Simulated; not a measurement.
# F2Sr2Se2Cu2, r2SCAN: a self-consistent calculation at fixed positions

Program: an electronic-structure code (development build), plane waves with its own PAW datasets. The cell matches entry 1528748 of the Crystallography Open Database, at 1.036 times its volume per atom.

## Input

Lengths are in Å, energies in eV and positions fractional. Keys for the starting density, mixing and convergence are left out.

```yaml
crystal:
  lattice:
    - [4.11047822, 0.0, 0.0]
    - [0.0, 4.11047822, 0.0]
    - [0.0, 0.0, 8.94532325]
  atoms:
    - { symbol: F, position: [0.25, 0.75, 0.5] }
    - { symbol: F, position: [0.75, 0.25, 0.5] }
    - { symbol: Sr, position: [0.25, 0.25, 0.1601] }
    - { symbol: Sr, position: [0.75, 0.75, 0.8399] }
    - { symbol: Se, position: [0.25, 0.25, 0.6708] }
    - { symbol: Se, position: [0.75, 0.75, 0.3292] }
    - { symbol: Cu, position: [0.25, 0.75, 0.0], spin: 1.0 }
    - { symbol: Cu, position: [0.75, 0.25, 0.0], spin: -1.0 }
kpoints:
  mp_grid: { grid: [5, 5, 2], shift: [0.5, 0.5, 0.5] }
magnetization:
  spin_polarized: true
scf:
  occupations: { method: methfessel_paxton, width: 0.0299 }
hamiltonian:
  pseudopotentials: { kind: paw }
  xc: r2scan
basis:
  ecutwfc: 500
```

## Result

- Free energy: -32941.3979 eV per cell, -4117.6747 eV per atom (its zero depends on the PAW datasets)
- Energy extrapolated to zero smearing: -32941.3978 eV per cell
- Valence electrons: 104
- k-points at the start of the run: 6
- Spin: collinear
- Total spin moment of the cell: about -3.7 μB

Electrons near each atom are the smooth valence density's integral over a sphere (radii in Å: F 0.96, Sr 1.40, Se 1.40, Cu 1.40). The spheres may overlap, only waves up to 11 Å⁻¹ are summed, and the values aren't ionic charges. The spin moments are the program's own, from other spheres that don't overlap.

| Atom | Electrons | Spin moment, μB |
|---|---|---|
| F 1 | 6.58 | -0.41 |
| F 2 | 6.58 | -0.41 |
| Sr 3 | 8.38 | -0.03 |
| Sr 4 | 8.38 | -0.03 |
| Se 5 | 14.66 | -0.82 |
| Se 6 | 14.66 | -0.82 |
| Cu 7 | 18.75 | -0.08 |
| Cu 8 | 18.75 | -0.08 |

Long-wave Fourier components of the smooth valence density, as its integral over the cell times exp(-iG·r), in electrons:

| h k l | d, Å | Re | Im |
|---|---|---|---|
| 0 0 1 | 8.945 | 18.0 | 0.00 |
| 0 0 2 | 4.473 | 26.1 | 0.00 |
| 0 1 1 | 3.735 | 11.8 | 0.00 |
| 0 1 -1 | 3.735 | -11.8 | 0.00 |
| 1 0 1 | 3.735 | 11.8 | 0.00 |
| 1 0 -1 | 3.735 | -11.8 | 0.00 |
| 0 1 2 | 3.026 | -26.6 | 0.00 |
| 0 1 -2 | 3.026 | 26.6 | 0.00 |
| 1 0 2 | 3.026 | -26.6 | 0.00 |
| 1 0 -2 | 3.026 | 26.6 | 0.00 |
| 0 0 3 | 2.982 | 30.5 | 0.00 |
| 1 1 0 | 2.906 | 9.49 | 0.00 |
| 1 -1 0 | 2.906 | -9.49 | 0.00 |
| 1 1 1 | 2.764 | 22.8 | 0.00 |

This state isn't known to be the ground state.
